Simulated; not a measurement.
# O3Sn2K2, PBE: a self-consistent calculation at fixed positions

Program: an electronic-structure code (development build), plane waves with its own PAW datasets. The cell is disordered. It was generated, and needn't be a real material.

## Input

Lengths are in Å, energies in eV and positions fractional. Keys for the starting density, mixing and convergence are left out.

```yaml
crystal:
  lattice:
    - [5.278189, -0.205706, 0.621386]
    - [-0.722291, 5.173956, -1.039577]
    - [0.16936, 0.081697, 5.721013]
  atoms:
    - { symbol: O, position: [0.108013, 0.644413, 0.48059] }
    - { symbol: O, position: [0.434641, 0.855019, 0.451728] }
    - { symbol: O, position: [0.742884, 0.73489, 0.407172] }
    - { symbol: Sn, position: [0.004731, 0.599083, 0.082108] }
    - { symbol: Sn, position: [0.438305, 0.55334, 0.752444] }
    - { symbol: K, position: [0.910116, 0.031297, 0.802451] }
    - { symbol: K, position: [0.383612, 0.248331, 0.220414] }
kpoints:
  mp_grid: { grid: [4, 4, 3], shift: [0.0, 0.5, 0.5] }
magnetization:
  spin_polarized: false
scf:
  occupations: { method: fermi_dirac }
  lower_state_search: "off"
hamiltonian:
  pseudopotentials: { kind: paw }
  xc: pbe
basis:
  ecutwfc: 420
```

## Result

- Free energy: -16819.0952 eV per cell, -2402.7279 eV per atom (its zero depends on the PAW datasets)
- Energy extrapolated to zero smearing: -16819.0383 eV per cell
- Valence electrons: 64
- k-points at the start of the run: 24
- Spin: not polarised

Electrons near each atom are the smooth valence density's integral over a sphere (radii in Å: O 0.95, Sn 1.40, K 1.40). The spheres may overlap, only waves up to 11 Å⁻¹ are summed, and the values aren't ionic charges.

| Atom | Electrons |
|---|---|
| O 1 | 5.37 |
| O 2 | 5.33 |
| O 3 | 5.42 |
| Sn 4 | 12.23 |
| Sn 5 | 12.10 |
| K 6 | 7.91 |
| K 7 | 7.88 |

Long-wave Fourier components of the smooth valence density, as its integral over the cell times exp(-iG·r), in electrons:

| h k l | d, Å | Re | Im |
|---|---|---|---|
| 0 0 1 | 5.589 | -1.45 | 0.29 |
| 1 0 0 | 5.183 | 0.59 | -5.72 |
| 0 1 0 | 5.156 | -13.4 | 15.9 |
| 0 1 -1 | 4.137 | -3.92 | -8.49 |
| 1 0 1 | 4.036 | 8.31 | -2.71 |
| 1 -1 0 | 4.019 | 3.43 | 1.60 |
| 1 -1 1 | 3.655 | -16.4 | 5.47 |
| 1 0 -1 | 3.602 | 11.1 | 3.96 |
| 0 1 1 | 3.517 | -5.09 | -8.01 |
| 1 1 0 | 3.375 | -2.64 | 11.4 |
| 1 -1 -1 | 2.975 | 14.2 | -12.9 |
| 1 1 -1 | 2.931 | -2.56 | -15.9 |
| 1 1 1 | 2.849 | 2.78 | 26.1 |
| 0 0 2 | 2.794 | -2.63 | 2.13 |

This state isn't known to be the ground state.
